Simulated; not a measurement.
# B3LiCa4N6, r2SCAN: a self-consistent calculation at fixed positions

Program: an electronic-structure code (development build), plane waves with its own PAW datasets. The cell is strained, with displaced atoms. It was generated, and needn't be a real material.

## Input

Lengths are in Å, energies in eV and positions fractional. Keys for the starting density, mixing and convergence are left out.

```yaml
crystal:
  lattice:
    - [-3.486711, 3.518477, 3.443645]
    - [3.43353, -3.540979, 3.412967]
    - [3.430091, 3.48436, -3.466148]
  atoms:
    - { symbol: B, position: [0.997888, 0.494654, 0.489793] }
    - { symbol: B, position: [0.498978, 0.998332, 0.496852] }
    - { symbol: B, position: [0.491768, 0.487021, 0.999314] }
    - { symbol: Li, position: [0.009278, 0.998287, 0.002512] }
    - { symbol: Ca, position: [0.494946, 0.499579, 0.48924] }
    - { symbol: Ca, position: [0.496838, 0.008579, 0.004442] }
    - { symbol: Ca, position: [0.989569, 0.001199, 0.504171] }
    - { symbol: Ca, position: [0.009918, 0.502155, 0.002999] }
    - { symbol: "N", position: [0.996833, 0.320967, 0.318028] }
    - { symbol: "N", position: [0.313605, 0.999275, 0.315805] }
    - { symbol: "N", position: [0.006355, 0.68532, 0.688784] }
    - { symbol: "N", position: [0.676579, 0.993055, 0.683983] }
    - { symbol: "N", position: [0.329555, 0.319252, 0.015055] }
    - { symbol: "N", position: [0.682124, 0.696487, 0.009999] }
kpoints:
  mp_grid: { grid: [4, 4, 4], shift: [0.5, 0.5, 0.0] }
magnetization:
  spin_polarized: false
scf:
  occupations: { method: fermi_dirac }
  lower_state_search: "off"
hamiltonian:
  pseudopotentials: { kind: paw }
  xc: r2scan
basis:
  ecutwfc: 500
```

## Result

- Free energy: -10287.1752 eV per cell, -734.7982 eV per atom (its zero depends on the PAW datasets)
- Energy extrapolated to zero smearing: -10287.1752 eV per cell
- Valence electrons: 82
- k-points at the start of the run: 32
- Spin: not polarised

Electrons near each atom are the smooth valence density's integral over a sphere (radii in Å: B 1.15, Li 1.40, Ca 1.40, N 1.02). The spheres may overlap, only waves up to 11 Å⁻¹ are summed, and the values aren't ionic charges.

| Atom | Electrons |
|---|---|
| B 1 | 5.26 |
| B 2 | 4.85 |
| B 3 | 5.12 |
| Li 4 | 3.32 |
| Ca 5 | 8.61 |
| Ca 6 | 8.62 |
| Ca 7 | 8.58 |
| Ca 8 | 8.57 |
| N 9 | 5.39 |
| N 10 | 5.25 |
| N 11 | 5.22 |
| N 12 | 5.24 |
| N 13 | 5.41 |
| N 14 | 5.16 |

Long-wave Fourier components of the smooth valence density, as the integral over the cell of the density times exp(-iG·r), in electrons:

| h k l | d, Å | Re | Im |
|---|---|---|---|
| 1 -1 0 | 4.942 | 1.77 | 0.45 |
| 0 1 -1 | 4.915 | 2.71 | -1.17 |
| 1 0 -1 | 4.888 | 1.67 | -1.72 |
| 1 0 0 | 4.882 | 1.54 | -0.64 |
| 0 0 1 | 4.861 | 2.19 | -1.51 |
| 0 1 0 | 4.813 | 2.25 | -0.06 |
| 1 -1 1 | 3.501 | -8.01 | -1.56 |
| 1 -1 -1 | 3.431 | -7.76 | -0.55 |
| 1 1 -1 | 3.428 | -7.92 | 0.56 |
| 2 -1 0 | 2.856 | -10.9 | 1.19 |
| 1 -2 1 | 2.853 | -9.38 | -0.50 |
| 2 -1 -1 | 2.837 | -9.93 | -0.54 |
| 0 1 -2 | 2.837 | -9.05 | 0.45 |
| 2 0 -1 | 2.825 | -9.58 | -1.17 |

This state isn't known to be the ground state.
